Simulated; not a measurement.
# TmCd2, a composed functional: a self-consistent calculation at fixed positions

Program: an electronic-structure code (development build), plane waves with its own PAW datasets. The cell matches entry 1524584 of the Crystallography Open Database, at 1.000 times its volume per atom.

## Input

Lengths are in Å, energies in eV and positions fractional. Keys for the starting density, mixing and convergence are left out.

```yaml
crystal:
  lattice:
    - [2.439648, 4.22559, 0.0]
    - [-2.439648, 4.22559, 0.0]
    - [0.0, 0.0, 3.412508]
  atoms:
    - { symbol: Tm, position: [0.0, 0.0, 0.0] }
    - { symbol: Cd, position: [0.3333, 0.3334, 0.42] }
    - { symbol: Cd, position: [0.6667, 0.6666, 0.58] }
kpoints:
  mp_grid: { grid: [4, 4, 5], shift: [0.0, 0.0, 0.5] }
magnetization:
  spin_polarized: false
scf:
  occupations: { method: fermi_dirac }
hamiltonian:
  pseudopotentials: { kind: paw }
  xc: { exchange: r2scan, correlation: pbesol }
basis:
  ecutwfc: 500
```

## Result

- Free energy: -29487.9042 eV per cell, -9829.3014 eV per atom (its zero depends on the PAW datasets)
- Energy extrapolated to zero smearing: -29487.7382 eV per cell
- Valence electrons: 63
- k-points at the start of the run: 42 (the crystal's symmetry wasn't imposed)
- Spin: not polarised

Electrons near each atom are the smooth valence density's integral over a sphere (radii in Å: Tm 1.40, Cd 1.40). The spheres may overlap, only waves up to 11 Å⁻¹ are summed, and the values aren't ionic charges.

| Atom | Electrons |
|---|---|
| Tm 1 | 20.86 |
| Cd 2 | 18.87 |
| Cd 3 | 18.87 |

Long-wave Fourier components of the smooth valence density, as its integral over the cell times exp(-iG·r), in electrons:

| h k l | d, Å | Re | Im |
|---|---|---|---|
| 0 1 0 | 4.226 | 2.31 | 0.00 |
| 1 0 0 | 4.226 | 2.33 | 0.00 |
| 1 1 0 | 4.226 | 2.33 | 0.00 |
| 0 0 1 | 3.413 | -8.76 | 0.00 |
| 0 1 1 | 2.655 | 15.2 | 0.00 |
| 0 1 -1 | 2.655 | 35.7 | 0.00 |
| 1 0 1 | 2.655 | 15.2 | 0.00 |
| 1 0 -1 | 2.655 | 35.7 | 0.00 |
| 1 1 1 | 2.655 | 35.7 | 0.00 |
| 1 1 -1 | 2.655 | 15.2 | 0.00 |
| 1 -1 0 | 2.440 | 36.5 | 0.00 |
| 1 2 0 | 2.440 | 36.5 | 0.00 |
| 2 1 0 | 2.440 | 36.5 | 0.00 |
| 0 2 0 | 2.113 | 2.53 | 0.00 |

This state isn't known to be the ground state.
